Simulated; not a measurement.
# Bi2O4, PBE with spin-orbit coupling: a self-consistent calculation at fixed positions

Program: an electronic-structure code (development build), plane waves with its own PAW datasets. The cell is a known structure type with other elements put in, at an estimated volume. It was generated, and needn't be a real material.

## Input

Lengths are in Å, energies in eV and positions fractional. Keys for the starting density, mixing and convergence are left out.

```yaml
crystal:
  lattice:
    - [5.505595, 0.0, 0.0]
    - [0.0, 5.505595, 0.0]
    - [0.0, 0.0, 3.137963]
  atoms:
    - { symbol: Bi, position: [0.0, 0.0, 0.0] }
    - { symbol: Bi, position: [0.5, 0.5, 0.5] }
    - { symbol: O, position: [0.3, 0.3, 0.0] }
    - { symbol: O, position: [0.2, 0.8, 0.5] }
    - { symbol: O, position: [0.7, 0.7, 0.0] }
    - { symbol: O, position: [0.8, 0.2, 0.5] }
kpoints:
  mp_grid: { grid: [3, 3, 6], shift: [0.5, 0.5, 0.5] }
magnetization:
  noncollinear: true
  spin_orbit: true
scf:
  occupations: { method: fermi_dirac, width: 0.0619 }
hamiltonian:
  pseudopotentials: { kind: paw_fr }
  xc: pbe
basis:
  ecutwfc: 420
```

## Result

- Free energy: -27140.5634 eV per cell, -4523.4272 eV per atom (its zero depends on the PAW datasets)
- Energy extrapolated to zero smearing: -27140.5326 eV per cell
- Valence electrons: 54
- k-points at the start of the run: 9
- Spin: spinor wavefunctions, with every site's spin moment under 0.01 μB

Electrons near each atom are the smooth valence density's integral over a sphere (radii in Å: Bi 1.40, O 0.95). The spheres may overlap, only waves up to 11 Å⁻¹ are summed, and the values aren't ionic charges.

| Atom | Electrons |
|---|---|
| Bi 1 | 12.82 |
| Bi 2 | 12.82 |
| O 3 | 5.59 |
| O 4 | 5.59 |
| O 5 | 5.59 |
| O 6 | 5.59 |

Long-wave Fourier components of the smooth valence density, as its integral over the cell times exp(-iG·r), in electrons:

| h k l | d, Å | Re | Im |
|---|---|---|---|
| 1 1 0 | 3.893 | 21.3 | 0.00 |
| 1 -1 0 | 3.893 | 21.3 | 0.00 |
| 0 2 0 | 2.753 | 0.81 | 0.00 |
| 2 0 0 | 2.753 | 0.81 | 0.00 |
| 0 1 1 | 2.726 | 8.89 | 0.00 |
| 0 1 -1 | 2.726 | 8.89 | 0.00 |
| 1 0 1 | 2.726 | 8.89 | 0.00 |
| 1 0 -1 | 2.726 | 8.89 | 0.00 |
| 1 2 0 | 2.462 | 8.63 | 0.00 |
| 1 -2 0 | 2.462 | -8.63 | 0.00 |
| 2 1 0 | 2.462 | 8.63 | 0.00 |
| 2 -1 0 | 2.462 | -8.63 | 0.00 |
| 1 1 1 | 2.443 | -13.8 | 0.00 |
| 1 1 -1 | 2.443 | -13.8 | 0.00 |

This state isn't known to be the ground state.
